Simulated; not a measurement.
# O6NiMoSr2, r2SCAN +U: a self-consistent calculation at fixed positions

Program: an electronic-structure code (development build), plane waves with its own PAW datasets. The cell is strained, with displaced atoms. It was generated, and needn't be a real material.

## Input

Lengths are in Å, energies in eV and positions fractional. Keys for the starting density, mixing and convergence are left out.

```yaml
crystal:
  lattice:
    - [-0.24216, 5.348095, 0.145759]
    - [5.986742, -0.24216, -0.027713]
    - [2.892005, 2.449276, -4.117438]
  atoms:
    - { symbol: O, position: [0.248792, 0.258407, 0.48362] }
    - { symbol: O, position: [0.772049, 0.752924, 0.467094] }
    - { symbol: Ni, position: [0.457641, 0.482904, 0.038453], spin: 2.0 }
    - { symbol: Mo, position: [0.977134, 0.980916, 0.027255], spin: 2.0 }
    - { symbol: Sr, position: [0.76087, 0.239248, 0.511537] }
    - { symbol: Sr, position: [0.243467, 0.765364, 0.497396] }
    - { symbol: O, position: [0.208957, 0.239042, 0.012318] }
    - { symbol: O, position: [0.301291, 0.773576, 0.990294] }
    - { symbol: O, position: [0.740354, 0.737092, 0.021891] }
    - { symbol: O, position: [0.760104, 0.24768, 0.982378] }
kpoints:
  mp_grid: { grid: [4, 4, 4], shift: [0.0, 0.5, 0.5] }
magnetization:
  spin_polarized: true
scf:
  occupations: { method: fermi_dirac, width: 0.0199 }
  lower_state_search: "off"
hamiltonian:
  pseudopotentials: { kind: paw }
  xc: r2scan
  hubbard:
    projectors: atomic
    sites: [{ species: Ni, l: d, u: 7.0, j: 0.64 }]
basis:
  ecutwfc: 500
```

## Result

- Free energy: -21340.8054 eV per cell, -2134.0805 eV per atom (its zero depends on the PAW datasets)
- Energy extrapolated to zero smearing: -21340.8054 eV per cell
- Valence electrons: 88
- k-points at the start of the run: 32
- Spin: collinear
- Total spin moment of the cell: about 2.0 μB

Electrons near each atom are the smooth valence density's integral over a sphere (radii in Å: O 0.95, Ni 1.38, Mo 1.40, Sr 1.40). The spheres may overlap, only waves up to 11 Å⁻¹ are summed, and the values aren't ionic charges. The spin moments are the program's own, from other spheres that don't overlap.

| Atom | Electrons | Spin moment, μB |
|---|---|---|
| O 1 | 5.71 | 0.02 |
| O 2 | 5.74 | 0.01 |
| Ni 3 | 17.86 | 1.69 |
| Mo 4 | 13.44 | 0.04 |
| Sr 5 | 8.01 | 0.00 |
| Sr 6 | 7.98 | 0.00 |
| O 7 | 5.78 | 0.02 |
| O 8 | 5.67 | 0.01 |
| O 9 | 5.75 | 0.02 |
| O 10 | 5.66 | 0.01 |

Eigenvalues of the Hubbard occupation matrices (spin up; spin down):

- Ni 3 3d: 0.99 0.99 1.00 1.00 1.00; 0.15 0.17 0.99 0.99 1.00

Long-wave Fourier components of the smooth valence density, as its integral over the cell times exp(-iG·r), in electrons:

| h k l | d, Å | Re | Im |
|---|---|---|---|
| 0 1 1 | 4.869 | -3.39 | 1.85 |
| 0 1 0 | 4.841 | -3.38 | -0.63 |
| 1 0 0 | 4.600 | -3.65 | -2.39 |
| 1 0 1 | 4.390 | -7.21 | -0.31 |
| 0 0 1 | 4.172 | 22.2 | -6.77 |
| 1 -1 0 | 4.155 | 22.5 | 4.50 |
| 1 1 1 | 3.817 | 21.9 | 0.99 |
| 1 -1 -1 | 3.011 | 20.0 | 12.3 |
| 0 2 1 | 2.985 | 21.0 | 0.41 |
| 1 -1 1 | 2.881 | 19.9 | -3.37 |
| 1 1 0 | 2.864 | 18.9 | 3.09 |
| 1 1 2 | 2.771 | 19.4 | -5.33 |
| 2 0 1 | 2.664 | 19.2 | 4.86 |
| 1 -2 -1 | 2.597 | -4.14 | -3.23 |

This state isn't known to be the ground state.
